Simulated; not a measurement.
# Cu2ZnGeS4, PBEsol: a self-consistent calculation at fixed positions

Program: an electronic-structure code (development build), plane waves with its own PAW datasets. The cell is a known structure type with other elements put in, at an estimated volume. It was generated, and needn't be a real material.

## Input

Lengths are in Å, energies in eV and positions fractional. Keys for the starting density, mixing and convergence are left out.

```yaml
crystal:
  lattice:
    - [0.0, 5.371256, 0.0]
    - [5.371256, 0.0, 0.0]
    - [2.685628, 2.685628, -5.300648]
  atoms:
    - { symbol: Cu, position: [0.75, 0.25, 0.5] }
    - { symbol: Cu, position: [0.25, 0.75, 0.5] }
    - { symbol: Zn, position: [0.0, 0.0, 0.0] }
    - { symbol: Ge, position: [0.5, 0.5, 0.0] }
    - { symbol: S, position: [0.1345, 0.1345, 0.249] }
    - { symbol: S, position: [0.8655, 0.3835, 0.751] }
    - { symbol: S, position: [0.6165, 0.6165, 0.249] }
    - { symbol: S, position: [0.3835, 0.8655, 0.751] }
kpoints:
  mp_grid: { grid: [4, 4, 4], shift: [0.0, 0.0, 0.0] }
magnetization:
  spin_polarized: false
scf:
  occupations: { method: fermi_dirac }
  lower_state_search: "off"
hamiltonian:
  pseudopotentials: { kind: paw }
  xc: pbesol
basis:
  ecutwfc: 420
```

## Result

- Free energy: -24255.2234 eV per cell, -3031.9029 eV per atom (its zero depends on the PAW datasets)
- Energy extrapolated to zero smearing: -24255.2195 eV per cell
- Valence electrons: 88
- k-points at the start of the run: 13
- Spin: not polarised

Electrons near each atom are the smooth valence density's integral over a sphere (radii in Å: Cu 1.40, Zn 1.40, Ge 1.40, S 1.32). The spheres may overlap, only waves up to 11 Å⁻¹ are summed, and the values aren't ionic charges.

| Atom | Electrons |
|---|---|
| Cu 1 | 18.74 |
| Cu 2 | 18.74 |
| Zn 3 | 11.39 |
| Ge 4 | 13.29 |
| S 5 | 5.42 |
| S 6 | 5.42 |
| S 7 | 5.42 |
| S 8 | 5.42 |

Long-wave Fourier components of the smooth valence density, as its integral over the cell times exp(-iG·r), in electrons:

| h k l | d, Å | Re | Im |
|---|---|---|---|
| 0 0 1 | 5.301 | -11.9 | 0.00 |
| 0 1 0 | 4.791 | -2.22 | 0.00 |
| 0 1 1 | 4.791 | -2.22 | 0.00 |
| 1 0 0 | 4.791 | -2.22 | 0.00 |
| 1 0 1 | 4.791 | -2.22 | 0.00 |
| 1 1 1 | 3.798 | -11.8 | 0.00 |
| 1 -1 0 | 3.798 | -11.8 | 0.00 |
| 1 1 0 | 3.087 | 47.7 | -10.9 |
| 1 1 2 | 3.087 | 47.7 | 10.9 |
| 1 -1 1 | 3.087 | 47.7 | -10.9 |
| 1 -1 -1 | 3.087 | 47.7 | 10.9 |
| 0 1 -1 | 2.952 | -0.68 | 0.00 |
| 1 0 -1 | 2.952 | -0.68 | 0.00 |
| 0 1 2 | 2.952 | -0.68 | 0.00 |

This state isn't known to be the ground state.
